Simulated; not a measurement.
# Re8B8, PBE: a self-consistent calculation at fixed positions

Program: an electronic-structure code (development build), plane waves with its own PAW datasets. The cell is disordered. It was generated, and needn't be a real material.

## Input

Lengths are in Å, energies in eV and positions fractional. Keys for the starting density, mixing and convergence are left out.

```yaml
crystal:
  lattice:
    - [6.679441, 0.390558, -0.654814]
    - [0.534525, 6.932362, -1.116521]
    - [0.960722, -0.230191, 5.638002]
  atoms:
    - { symbol: Re, position: [0.195923, 0.580344, 0.748882] }
    - { symbol: Re, position: [0.450982, 0.814593, 0.495458] }
    - { symbol: Re, position: [0.352726, 0.44014, 0.254858] }
    - { symbol: Re, position: [0.91482, 0.302042, 0.674974] }
    - { symbol: Re, position: [0.68308, 0.786398, 0.03228] }
    - { symbol: Re, position: [0.152666, 0.099386, 0.23873] }
    - { symbol: Re, position: [0.886763, 0.469488, 0.24091] }
    - { symbol: Re, position: [0.953688, 0.850005, 0.503536] }
    - { symbol: B, position: [0.920665, 0.005794, 0.934689] }
    - { symbol: B, position: [0.512894, 0.116001, 0.343477] }
    - { symbol: B, position: [0.605546, 0.447855, 0.931648] }
    - { symbol: B, position: [0.642466, 0.096152, 0.656727] }
    - { symbol: B, position: [0.21981, 0.265382, 0.895202] }
    - { symbol: B, position: [0.635963, 0.16859, 0.025287] }
    - { symbol: B, position: [0.319501, 0.756336, 0.102395] }
    - { symbol: B, position: [0.416309, 0.014998, 0.8993] }
kpoints:
  mp_grid: { grid: [3, 3, 3], shift: [0.0, 0.0, 0.5] }
magnetization:
  spin_polarized: false
scf:
  occupations: { method: fermi_dirac }
  lower_state_search: "off"
hamiltonian:
  pseudopotentials: { kind: paw }
  xc: pbe
basis:
  ecutwfc: 420
```

## Result

- Free energy: -88167.8537 eV per cell, -5510.4909 eV per atom (its zero depends on the PAW datasets)
- Energy extrapolated to zero smearing: -88167.6095 eV per cell
- Valence electrons: 144
- k-points at the start of the run: 14
- Spin: not polarised

Electrons near each atom are the smooth valence density's integral over a sphere (radii in Å: Re 1.40, B 1.15). The spheres may overlap, only waves up to 11 Å⁻¹ are summed, and the values aren't ionic charges.

| Atom | Electrons |
|---|---|
| Re 1 | 13.13 |
| Re 2 | 13.18 |
| Re 3 | 13.26 |
| Re 4 | 13.21 |
| Re 5 | 13.21 |
| Re 6 | 13.35 |
| Re 7 | 13.09 |
| Re 8 | 13.12 |
| B 9 | 2.39 |
| B 10 | 2.44 |
| B 11 | 2.41 |
| B 12 | 2.47 |
| B 13 | 2.43 |
| B 14 | 2.59 |
| B 15 | 2.48 |
| B 16 | 2.57 |

Long-wave Fourier components of the smooth valence density, as its integral over the cell times exp(-iG·r), in electrons:

| h k l | d, Å | Re | Im |
|---|---|---|---|
| 0 1 0 | 6.830 | -6.53 | 7.93 |
| 1 0 0 | 6.617 | 11.6 | -5.79 |
| 0 0 1 | 5.600 | -7.58 | -13.3 |
| 1 1 0 | 5.196 | -8.00 | -8.66 |
| 0 1 -1 | 4.817 | -1.64 | -5.48 |
| 1 0 1 | 4.498 | -13.4 | 12.6 |
| 1 -1 0 | 4.405 | -0.16 | 18.0 |
| 1 0 -1 | 4.081 | -4.10 | 0.15 |
| 0 1 1 | 3.966 | -8.85 | -5.14 |
| 1 1 -1 | 3.953 | -0.09 | -8.37 |
| 1 -1 1 | 3.838 | -3.23 | -22.5 |
| 1 1 1 | 3.680 | -20.4 | 8.59 |
| 0 2 0 | 3.415 | -0.42 | 14.9 |
| 2 0 0 | 3.308 | 2.47 | 13.2 |

This state isn't known to be the ground state.
